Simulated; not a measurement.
# As, a composed functional: a self-consistent calculation at fixed positions

Program: an electronic-structure code (development build), plane waves with its own PAW datasets. The system is an isolated atom, molecule or cluster in a periodic box.

## Input

Lengths are in Å, energies in eV and positions fractional. Keys for the starting density, mixing and convergence are left out.

```yaml
crystal:
  lattice:
    - [7.545606, 0.0, 0.0]
    - [0.0, 8.01618, 0.0]
    - [0.0, 0.0, 8.075471]
  atoms:
    - { symbol: As, position: [0.5, 0.5, 0.5], spin: 3.0 }
kpoints:
  mp_grid: { grid: [1, 1, 1], shift: [0.0, 0.0, 0.0] }
magnetization:
  spin_polarized: true
scf:
  occupations: { method: gaussian, width: 0.0252 }
hamiltonian:
  pseudopotentials: { kind: paw }
  xc: { exchange: r2scan, correlation: pbesol }
basis:
  ecutwfc: 500
```

## Result

- Free energy: -4867.2546 eV per cell, -4867.2546 eV per atom (its zero depends on the PAW datasets)
- Energy extrapolated to zero smearing: -4867.2546 eV per cell
- Valence electrons: 15
- k-points at the start of the run: 1
- Spin: collinear
- Total spin moment of the cell: about 3.0 μB

Electrons near each atom are the smooth valence density's integral over a sphere (radii in Å: As 1.40). The spheres may overlap, only waves up to 11 Å⁻¹ are summed, and the values aren't ionic charges. The spin moments are the program's own, from other spheres that don't overlap.

| Atom | Electrons | Spin moment, μB |
|---|---|---|
| As 1 | 13.49 | 2.99 |

Long-wave Fourier components of the smooth valence density, as its integral over the cell times exp(-iG·r), in electrons:

| h k l | d, Å | Re | Im |
|---|---|---|---|
| 0 0 1 | 8.075 | -14.0 | 0.00 |
| 0 1 0 | 8.016 | -14.0 | 0.00 |
| 1 0 0 | 7.546 | -13.9 | 0.00 |
| 0 1 1 | 5.689 | 13.1 | 0.00 |
| 0 1 -1 | 5.689 | 13.1 | 0.00 |
| 1 0 1 | 5.513 | 13.0 | 0.00 |
| 1 0 -1 | 5.513 | 13.0 | 0.00 |
| 1 1 0 | 5.494 | 13.0 | 0.00 |
| 1 -1 0 | 5.494 | 13.0 | 0.00 |
| 1 1 1 | 4.543 | -12.3 | 0.00 |
| 1 1 -1 | 4.543 | -12.3 | 0.00 |
| 1 -1 1 | 4.543 | -12.3 | 0.00 |
| 1 -1 -1 | 4.543 | -12.3 | 0.00 |
| 0 0 2 | 4.038 | 11.7 | 0.00 |

This state isn't known to be the ground state.
